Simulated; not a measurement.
# La6Cu12, a composed functional: a self-consistent calculation at fixed positions

Program: an electronic-structure code (development build), plane waves with its own PAW datasets. The cell is a slab in vacuum. It was generated, and needn't be a real material.

## Input

Lengths are in Å, energies in eV and positions fractional. Keys for the starting density, mixing and convergence are left out.

```yaml
crystal:
  lattice:
    - [4.336712, 0.0, 0.0]
    - [2.21717, 3.916022, 0.0]
    - [0.0, 0.0, 31.405583]
  atoms:
    - { symbol: La, position: [0.010587, 0.98957, 0.029521] }
    - { symbol: La, position: [0.034531, 0.966855, 0.147498] }
    - { symbol: La, position: [0.045456, 0.957377, 0.275631] }
    - { symbol: La, position: [0.1119, 0.882837, 0.390076] }
    - { symbol: La, position: [0.114601, 0.825545, 0.515751] }
    - { symbol: La, position: [0.134092, 0.85449, 0.631654] }
    - { symbol: Cu, position: [0.358728, 0.313293, 0.089879], spin: -1.0 }
    - { symbol: Cu, position: [0.367819, 0.275785, 0.211331], spin: -1.0 }
    - { symbol: Cu, position: [0.401741, 0.263522, 0.333759], spin: -1.0 }
    - { symbol: Cu, position: [0.439382, 0.188651, 0.449037], spin: 1.0 }
    - { symbol: Cu, position: [0.475961, 0.182147, 0.571916], spin: -1.0 }
    - { symbol: Cu, position: [0.504274, 0.146701, 0.700491], spin: 1.0 }
    - { symbol: Cu, position: [0.65622, 0.654329, 0.090165], spin: -1.0 }
    - { symbol: Cu, position: [0.706551, 0.615637, 0.211247], spin: -1.0 }
    - { symbol: Cu, position: [0.810747, 0.536147, 0.331307], spin: -1.0 }
    - { symbol: Cu, position: [0.761822, 0.556292, 0.455013], spin: -1.0 }
    - { symbol: Cu, position: [0.80313, 0.511903, 0.57338], spin: -1.0 }
    - { symbol: Cu, position: [0.834039, 0.476425, 0.699772], spin: 1.0 }
kpoints:
  mp_grid: { grid: [5, 5, 1], shift: [0.0, 0.5, 0.0] }
magnetization:
  spin_polarized: true
scf:
  occupations: { method: fermi_dirac, width: 0.1308 }
hamiltonian:
  pseudopotentials: { kind: paw }
  xc: { exchange: r2scan, correlation: pbesol }
basis:
  ecutwfc: 500
```

## Result

- Free energy: -117279.7104 eV per cell, -6515.5395 eV per atom (its zero depends on the PAW datasets)
- Energy extrapolated to zero smearing: -117279.3699 eV per cell
- Valence electrons: 294
- k-points at the start of the run: 13
- Spin: collinear, with every site's spin moment under 0.01 μB

Electrons near each atom are the smooth valence density's integral over a sphere (radii in Å: La 1.40, Cu 1.40). The spheres may overlap, only waves up to 11 Å⁻¹ are summed, and the values aren't ionic charges.

| Atom | Electrons |
|---|---|
| La 1 | 8.15 |
| La 2 | 8.22 |
| La 3 | 8.22 |
| La 4 | 8.23 |
| La 5 | 8.20 |
| La 6 | 8.16 |
| Cu 7 | 18.57 |
| Cu 8 | 18.48 |
| Cu 9 | 18.65 |
| Cu 10 | 18.50 |
| Cu 11 | 18.59 |
| Cu 12 | 18.31 |
| Cu 13 | 18.57 |
| Cu 14 | 18.49 |
| Cu 15 | 18.66 |
| Cu 16 | 18.52 |
| Cu 17 | 18.59 |
| Cu 18 | 18.32 |

Long-wave Fourier components of the smooth valence density, as its integral over the cell times exp(-iG·r), in electrons:

| h k l | d, Å | Re | Im |
|---|---|---|---|
| 0 0 1 | 31.406 | -70.6 | -67.8 |
| 0 0 2 | 15.703 | -4.63 | -62.5 |
| 0 0 3 | 10.469 | 14.1 | -23.0 |
| 0 0 4 | 7.851 | -8.00 | -2.17 |
| 0 0 5 | 6.281 | -30.2 | -5.98 |
| 0 0 6 | 5.234 | -23.6 | -36.8 |
| 0 0 7 | 4.487 | 8.23 | -17.6 |
| 0 0 8 | 3.926 | -95.2 | 119 |
| 0 1 0 | 3.916 | -44.6 | -40.7 |
| 0 1 1 | 3.886 | 12.4 | 37.7 |
| 0 1 -1 | 3.886 | 9.01 | 0.40 |
| 1 1 0 | 3.814 | -62.9 | -5.59 |
| 0 1 2 | 3.800 | 4.11 | 17.9 |
| 0 1 -2 | 3.800 | 12.1 | 2.91 |

This state isn't known to be the ground state.
